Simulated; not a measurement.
# Ir4Ba2, a composed functional: a self-consistent calculation at fixed positions

Program: an electronic-structure code (development build), plane waves with its own PAW datasets. The cell is a known structure type with other elements put in, then strained and with its atoms displaced. It was generated, and needn't be a real material.

## Input

Lengths are in Å, energies in eV and positions fractional. Keys for the starting density, mixing and convergence are left out.

```yaml
crystal:
  lattice:
    - [-0.000895, 4.027314, 4.034414]
    - [4.038654, -0.00371, 4.03723]
    - [4.043215, 4.03469, -0.008271]
  atoms:
    - { symbol: Ir, position: [0.619555, 0.626121, 0.632391] }
    - { symbol: Ir, position: [0.116782, 0.621797, 0.637652] }
    - { symbol: Ir, position: [0.637029, 0.619, 0.119821] }
    - { symbol: Ir, position: [0.620582, 0.113565, 0.633725] }
    - { symbol: Ba, position: [0.006944, 0.005107, 0.988324] }
    - { symbol: Ba, position: [0.24294, 0.255093, 0.252464] }
kpoints:
  mp_grid: { grid: [4, 4, 4], shift: [0.0, 0.0, 0.0] }
magnetization:
  spin_polarized: false
scf:
  occupations: { method: fermi_dirac, width: 0.0548 }
  lower_state_search: "off"
hamiltonian:
  pseudopotentials: { kind: paw }
  xc:
    exchange: { pbe: { weight: 1.0, kappa: 0.824, mu: 0.1218 } }
    correlation: pbesol
basis:
  ecutwfc: 420
```

## Result

- Free energy: -58907.8499 eV per cell, -9817.9750 eV per atom (its zero depends on the PAW datasets)
- Energy extrapolated to zero smearing: -58907.8205 eV per cell
- Valence electrons: 88
- k-points at the start of the run: 36
- Spin: not polarised

Electrons near each atom are the smooth valence density's integral over a sphere (radii in Å: Ir 1.40, Ba 1.40). The spheres may overlap, only waves up to 11 Å⁻¹ are summed, and the values aren't ionic charges.

| Atom | Electrons |
|---|---|
| Ir 1 | 15.78 |
| Ir 2 | 15.79 |
| Ir 3 | 15.78 |
| Ir 4 | 15.78 |
| Ba 5 | 7.48 |
| Ba 6 | 7.48 |

Long-wave Fourier components of the smooth valence density, as its integral over the cell times exp(-iG·r), in electrons:

| h k l | d, Å | Re | Im |
|---|---|---|---|
| 0 0 1 | 4.670 | -10.9 | 15.3 |
| 0 1 0 | 4.663 | -12.9 | 12.9 |
| 1 0 0 | 4.659 | -12.0 | 13.2 |
| 1 1 1 | 4.658 | -12.4 | -13.4 |
| 0 1 1 | 4.041 | -2.51 | 0.48 |
| 1 1 0 | 4.040 | -2.30 | -0.55 |
| 1 0 1 | 4.033 | 0.40 | -0.01 |
| 1 0 -1 | 2.859 | 6.03 | 1.15 |
| 0 1 -1 | 2.858 | 5.98 | -0.31 |
| 1 1 2 | 2.856 | 5.95 | -0.40 |
| 1 2 1 | 2.855 | 6.02 | -0.65 |
| 1 -1 0 | 2.853 | 5.89 | -0.35 |
| 2 1 1 | 2.850 | 5.89 | -0.65 |
| 1 1 -1 | 2.439 | 13.9 | -12.4 |

This state isn't known to be the ground state.
